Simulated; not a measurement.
# S4Tl3, a composed functional: a self-consistent calculation at fixed positions

Program: an electronic-structure code (development build), plane waves with its own PAW datasets. The cell is a crystal's, with a point defect. It was generated, and needn't be a real material.

## Input

Lengths are in Å, energies in eV and positions fractional. Keys for the starting density, mixing and convergence are left out.

```yaml
crystal:
  lattice:
    - [-3.779984, 3.909499, 3.825136]
    - [3.844826, -3.957013, 3.937491]
    - [3.773844, 3.950873, -3.87265]
  atoms:
    - { symbol: S, position: [0.408236, 0.347898, 0.334191] }
    - { symbol: S, position: [0.593953, 0.924727, 0.005772] }
    - { symbol: S, position: [0.991771, 0.006549, 0.615274] }
    - { symbol: S, position: [0.015907, 0.708686, 0.027434] }
    - { symbol: Tl, position: [0.981488, 0.513841, 0.636047] }
    - { symbol: Tl, position: [0.44613, 0.961082, 0.471425] }
    - { symbol: Tl, position: [0.57928, 0.503174, 0.969758] }
kpoints:
  mp_grid: { grid: [4, 4, 4], shift: [0.5, 0.5, 0.5] }
magnetization:
  spin_polarized: false
scf:
  occupations: { method: fermi_dirac, width: 0.0288 }
  lower_state_search: "off"
hamiltonian:
  pseudopotentials: { kind: paw }
  xc:
    exchange: { pbe: { weight: 1.0, kappa: 0.521, mu: 0.2199 } }
    correlation: lda
basis:
  ecutwfc: 420
```

## Result

- Free energy: -38236.3447 eV per cell, -5462.3350 eV per atom (its zero depends on the PAW datasets)
- Energy extrapolated to zero smearing: -38236.3287 eV per cell
- Valence electrons: 63
- k-points at the start of the run: 32
- Spin: not polarised

Electrons near each atom are the smooth valence density's integral over a sphere (radii in Å: S 1.32, Tl 1.40). The spheres may overlap, only waves up to 11 Å⁻¹ are summed, and the values aren't ionic charges.

| Atom | Electrons |
|---|---|
| S 1 | 4.91 |
| S 2 | 4.96 |
| S 3 | 4.91 |
| S 4 | 5.26 |
| Tl 5 | 11.21 |
| Tl 6 | 11.13 |
| Tl 7 | 11.15 |

Long-wave Fourier components of the smooth valence density, as its integral over the cell times exp(-iG·r), in electrons:

| h k l | d, Å | Re | Im |
|---|---|---|---|
| 0 1 -1 | 5.556 | -9.80 | 11.9 |
| 1 0 0 | 5.489 | -7.03 | 2.53 |
| 0 1 0 | 5.483 | -5.54 | 6.22 |
| 1 -1 0 | 5.474 | -6.07 | -9.35 |
| 0 0 1 | 5.466 | -3.36 | 5.99 |
| 1 0 -1 | 5.391 | -2.02 | -2.92 |
| 1 -1 1 | 3.930 | 14.1 | -5.34 |
| 1 1 -1 | 3.881 | 9.07 | 4.09 |
| 1 -1 -1 | 3.809 | 13.8 | 1.86 |
| 1 -2 1 | 3.209 | -7.57 | 11.8 |
| 0 2 -1 | 3.197 | -10.3 | -11.8 |
| 0 1 -2 | 3.187 | 0.89 | 3.96 |
| 1 0 1 | 3.180 | -7.83 | 16.1 |
| 1 1 0 | 3.170 | -7.42 | -1.88 |

This state isn't known to be the ground state.
